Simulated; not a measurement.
# K2Se4Nd2, PBEsol: a self-consistent calculation at fixed positions

Program: an electronic-structure code (development build), plane waves with its own PAW datasets. The cell is a known structure type with other elements put in, at an estimated volume. It was generated, and needn't be a real material.

## Input

Lengths are in Å, energies in eV and positions fractional. Keys for the starting density, mixing and convergence are left out.

```yaml
crystal:
  lattice:
    - [3.661876, 0.0, 0.0]
    - [-1.830938, 3.17128, 0.0]
    - [0.0, 0.0, 17.930566]
  atoms:
    - { symbol: K, position: [0.0, 0.0, 0.0] }
    - { symbol: K, position: [0.0, 0.0, 0.5] }
    - { symbol: Se, position: [0.3333, 0.6667, 0.152] }
    - { symbol: Se, position: [0.6666, 0.3333, 0.652] }
    - { symbol: Se, position: [0.3333, 0.6667, 0.348] }
    - { symbol: Se, position: [0.6667, 0.3334, 0.848] }
    - { symbol: Nd, position: [0.0, 0.0, 0.25] }
    - { symbol: Nd, position: [0.0, 0.0, 0.75] }
kpoints:
  mp_grid: { grid: [6, 6, 1], shift: [0.0, 0.0, 0.0] }
magnetization:
  spin_polarized: false
scf:
  occupations: { method: fermi_dirac }
  lower_state_search: "off"
hamiltonian:
  pseudopotentials: { kind: paw }
  xc: pbesol
basis:
  ecutwfc: 420
```

## Result

- Free energy: -39207.6003 eV per cell, -4900.9500 eV per atom (its zero depends on the PAW datasets)
- Energy extrapolated to zero smearing: -39207.0319 eV per cell
- Valence electrons: 110
- k-points at the start of the run: 13
- Spin: not polarised

Electrons near each atom are the smooth valence density's integral over a sphere (radii in Å: K 1.40, Se 1.40, Nd 1.40). The spheres may overlap, only waves up to 11 Å⁻¹ are summed, and the values aren't ionic charges.

| Atom | Electrons |
|---|---|
| K 1 | 7.82 |
| K 2 | 7.82 |
| Se 3 | 15.18 |
| Se 4 | 15.18 |
| Se 5 | 15.18 |
| Se 6 | 15.18 |
| Nd 7 | 11.78 |
| Nd 8 | 11.78 |

Long-wave Fourier components of the smooth valence density, as the integral over the cell of the density times exp(-iG·r), in electrons:

| h k l | d, Å | Re | Im |
|---|---|---|---|
| 0 0 2 | 8.965 | -29.3 | 0.00 |
| 0 0 4 | 4.483 | -9.64 | 0.00 |
| 0 1 0 | 3.171 | 2.00 | 0.00 |
| 1 0 0 | 3.171 | 2.00 | 0.00 |
| 1 -1 0 | 3.171 | 1.99 | -0.01 |
| 0 1 1 | 3.123 | 31.8 | 0.00 |
| 0 1 -1 | 3.123 | -31.8 | 0.01 |
| 1 0 1 | 3.123 | -31.8 | 0.00 |
| 1 0 -1 | 3.123 | 31.8 | 0.01 |
| 1 -1 1 | 3.123 | 31.8 | 0.01 |
| 1 -1 -1 | 3.123 | -31.8 | -0.01 |
| 0 1 2 | 2.990 | 4.28 | -0.01 |
| 0 1 -2 | 2.990 | 4.29 | 0.00 |
| 1 0 2 | 2.990 | 4.28 | 0.01 |

This state isn't known to be the ground state. Spin polarisation was switched off, and a magnetic state may lie much lower.
